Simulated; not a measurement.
# Fe2F6, PBEsol: a self-consistent calculation at fixed positions

Program: an electronic-structure code (development build), plane waves with its own PAW datasets. The cell is a known structure type with other elements put in, at an estimated volume. It was generated, and needn't be a real material.

## Input

Lengths are in Å, energies in eV and positions fractional. Keys for the starting density, mixing and convergence are left out.

```yaml
crystal:
  lattice:
    - [0.0, 3.86437405, 3.86437405]
    - [3.86437405, 0.0, 3.86437405]
    - [3.86437405, 3.86437405, 0.0]
  atoms:
    - { symbol: Fe, position: [0.0, 0.0, 0.0], spin: 5.0 }
    - { symbol: Fe, position: [0.5, 0.5, 0.5], spin: 5.0 }
    - { symbol: F, position: [0.75, 0.25, 0.25] }
    - { symbol: F, position: [0.25, 0.75, 0.75] }
    - { symbol: F, position: [0.25, 0.75, 0.25] }
    - { symbol: F, position: [0.75, 0.25, 0.75] }
    - { symbol: F, position: [0.25, 0.25, 0.75] }
    - { symbol: F, position: [0.75, 0.75, 0.25] }
kpoints:
  mp_grid: { grid: [4, 4, 4], shift: [0.0, 0.0, 0.0] }
magnetization:
  spin_polarized: true
scf:
  occupations: { method: fermi_dirac }
hamiltonian:
  pseudopotentials: { kind: paw }
  xc: pbesol
basis:
  ecutwfc: 420
```

## Result

- Free energy: -13700.7898 eV per cell, -1712.5987 eV per atom (its zero depends on the PAW datasets)
- Energy extrapolated to zero smearing: -13700.7896 eV per cell
- Valence electrons: 74
- k-points at the start of the run: 36 (the crystal's symmetry wasn't imposed)
- Spin: collinear
- Total spin moment of the cell: about 0.0 μB

Electrons near each atom are the smooth valence density's integral over a sphere (radii in Å: Fe 1.40, F 0.96). The spheres may overlap, only waves up to 11 Å⁻¹ are summed, and the values aren't ionic charges. The spin moments are the program's own, from other spheres that don't overlap.

| Atom | Electrons | Spin moment, μB |
|---|---|---|
| Fe 1 | 16.01 | -3.78 |
| Fe 2 | 16.01 | 3.78 |
| F 3 | 6.71 | 0.00 |
| F 4 | 6.71 | 0.00 |
| F 5 | 6.71 | 0.00 |
| F 6 | 6.71 | 0.00 |
| F 7 | 6.71 | 0.00 |
| F 8 | 6.71 | 0.00 |

Long-wave Fourier components of the smooth valence density, as its integral over the cell times exp(-iG·r), in electrons:

| h k l | d, Å | Re | Im |
|---|---|---|---|
| 0 1 1 | 3.864 | 36.9 | 0.00 |
| 1 0 1 | 3.864 | 36.9 | 0.00 |
| 1 1 0 | 3.864 | 36.9 | 0.00 |
| 0 1 -1 | 2.732 | 10.7 | 0.00 |
| 1 0 -1 | 2.732 | 10.7 | 0.00 |
| 1 1 2 | 2.732 | 10.7 | 0.00 |
| 1 2 1 | 2.732 | 10.7 | 0.00 |
| 1 -1 0 | 2.732 | 10.7 | 0.00 |
| 2 1 1 | 2.732 | 10.7 | 0.00 |
| 0 0 2 | 2.231 | -8.17 | 0.00 |
| 0 2 0 | 2.231 | -8.17 | 0.00 |
| 2 0 0 | 2.231 | -8.17 | 0.00 |
| 2 2 2 | 2.231 | -8.17 | 0.00 |
| 0 2 2 | 1.932 | 39.2 | 0.00 |

This state isn't known to be the ground state.
